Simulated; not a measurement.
# Ga2H2Sr, a composed functional: a self-consistent calculation at fixed positions

Program: an electronic-structure code (development build), plane waves with its own PAW datasets. The cell is strained, with displaced atoms. It was generated, and needn't be a real material.

## Input

Lengths are in Å, energies in eV and positions fractional. Keys for the starting density, mixing and convergence are left out.

```yaml
crystal:
  lattice:
    - [2.226172, 3.888614, 0.036636]
    - [-2.340066, 3.954371, 0.060336]
    - [-0.025349, 0.059884, 4.708943]
  atoms:
    - { symbol: Ga, position: [0.323085, 0.322744, 0.448907] }
    - { symbol: Ga, position: [0.675174, 0.672018, 0.536263] }
    - { symbol: H, position: [0.324414, 0.345725, 0.098047] }
    - { symbol: H, position: [0.681855, 0.639956, 0.885471] }
    - { symbol: Sr, position: [0.978739, 0.027191, 0.002537] }
kpoints:
  mp_grid: { grid: [3, 3, 3], shift: [0, 0, 0] }
magnetization:
  spin_polarized: false
scf:
  occupations: { method: fermi_dirac }
hamiltonian:
  pseudopotentials: { kind: paw }
  xc: { preset: r2scan0, exx: 0.368 }
basis:
  ecutwfc: 500
```

## Result

The hybrid ran on the mesh above. Its free energy and density were then corrected to a 5×5×4 mesh, by adding the change that an r2SCAN run showed between the two meshes.

- Free energy: -11166.2896 eV per cell, -2233.2579 eV per atom (its zero depends on the PAW datasets)
- Valence electrons: 38
- k-points at the start of the run: 14
- Spin: not polarised

Electrons near each atom are the smooth valence density's integral over a sphere (radii in Å: Ga 1.40, H 0.66, Sr 1.40). The spheres may overlap, only waves up to 11 Å⁻¹ are summed, and the values aren't ionic charges.

| Atom | Electrons |
|---|---|
| Ga 1 | 12.15 |
| Ga 2 | 12.14 |
| H 3 | 0.68 |
| H 4 | 0.68 |
| Sr 5 | 7.94 |

Long-wave Fourier components of the smooth valence density, as its integral over the cell times exp(-iG·r), in electrons:

| h k l | d, Å | Re | Im |
|---|---|---|---|
| 0 0 1 | 4.708 | -13.1 | -1.04 |
| 0 1 0 | 3.995 | -4.60 | -1.25 |
| 1 1 0 | 3.919 | -7.00 | -0.51 |
| 1 0 0 | 3.896 | -4.12 | 0.77 |
| 0 1 1 | 3.079 | 6.85 | -0.80 |
| 1 1 1 | 3.050 | 19.3 | 0.76 |
| 0 1 -1 | 3.014 | 17.0 | -1.08 |
| 1 0 1 | 3.007 | 6.69 | 0.68 |
| 1 0 -1 | 2.996 | 17.1 | 0.15 |
| 1 1 -1 | 2.976 | 9.57 | -0.22 |
| 0 0 2 | 2.354 | 17.0 | 1.19 |
| 1 2 0 | 2.296 | 19.2 | 0.03 |
| 1 -1 0 | 2.282 | 19.2 | 0.67 |
| 2 1 0 | 2.240 | 18.8 | 0.69 |

This state isn't known to be the ground state.
